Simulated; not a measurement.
# Se2CrK, CAM-B3LYP: a self-consistent calculation at fixed positions

Program: an electronic-structure code (development build), plane waves with its own PAW datasets. The cell is strained, with displaced atoms. It was generated, and needn't be a real material.

## Input

Lengths are in Å, energies in eV and positions fractional. Keys for the starting density, mixing and convergence are left out.

```yaml
crystal:
  lattice:
    - [-0.095142, 3.611272, 0.024492]
    - [3.290778, -1.888039, -0.036193]
    - [-1.073319, 1.785434, -7.267458]
  atoms:
    - { symbol: Se, position: [0.758186, 0.718981, 0.181009] }
    - { symbol: Se, position: [0.230542, 0.293955, 0.808584] }
    - { symbol: Cr, position: [0.493127, 0.021677, 0.006953], spin: 3.0 }
    - { symbol: K, position: [0.999811, 0.506443, 0.504916] }
kpoints:
  mp_grid: { grid: [4, 3, 2], shift: [0, 0, 0] }
magnetization:
  spin_polarized: true
scf:
  occupations: { method: cold, width: 0.0119 }
hamiltonian:
  pseudopotentials: { kind: paw }
  xc: cam_b3lyp
basis:
  ecutwfc: 420
```

## Result

The hybrid ran on the mesh above. Its free energy and density were then corrected to a 6×6×3 mesh, by adding the change that a BLYP run showed between the two meshes.

- Free energy: -15895.8987 eV per cell, -3973.9747 eV per atom (its zero depends on the PAW datasets)
- Valence electrons: 55
- k-points at the start of the run: 14
- Spin: collinear
- Total spin moment of the cell: about 3.0 μB

Electrons near each atom are the smooth valence density's integral over a sphere (radii in Å: Se 1.40, Cr 1.40, K 1.40). The spheres may overlap, only waves up to 11 Å⁻¹ are summed, and the values aren't ionic charges. The spin moments are the program's own, from other spheres that don't overlap.

| Atom | Electrons | Spin moment, μB |
|---|---|---|
| Se 1 | 15.31 | -0.08 |
| Se 2 | 15.24 | -0.09 |
| Cr 3 | 13.27 | 2.91 |
| K 4 | 7.92 | -0.01 |

Long-wave Fourier components of the smooth valence density, as its integral over the cell times exp(-iG·r), in electrons:

| h k l | d, Å | Re | Im |
|---|---|---|---|
| 0 0 1 | 7.287 | 16.6 | 0.09 |
| 0 0 2 | 3.643 | -0.92 | -2.37 |
| 0 1 0 | 3.211 | -1.05 | -0.88 |
| 1 -1 1 | 3.180 | -2.52 | -1.06 |
| 1 -1 0 | 3.107 | 6.67 | -0.30 |
| 0 1 -1 | 3.094 | -7.39 | 0.69 |
| 1 0 0 | 3.056 | -2.37 | -0.33 |
| 1 0 1 | 2.966 | 6.42 | 1.57 |
| 0 1 1 | 2.805 | 30.4 | -2.07 |
| 1 -1 2 | 2.754 | -31.6 | -3.31 |
| 1 0 -1 | 2.691 | -31.1 | -0.94 |
| 1 -1 -1 | 2.618 | 9.25 | -1.00 |
| 0 1 -2 | 2.585 | -6.42 | 0.61 |
| 1 0 2 | 2.516 | 8.52 | 1.38 |

This state isn't known to be the ground state.
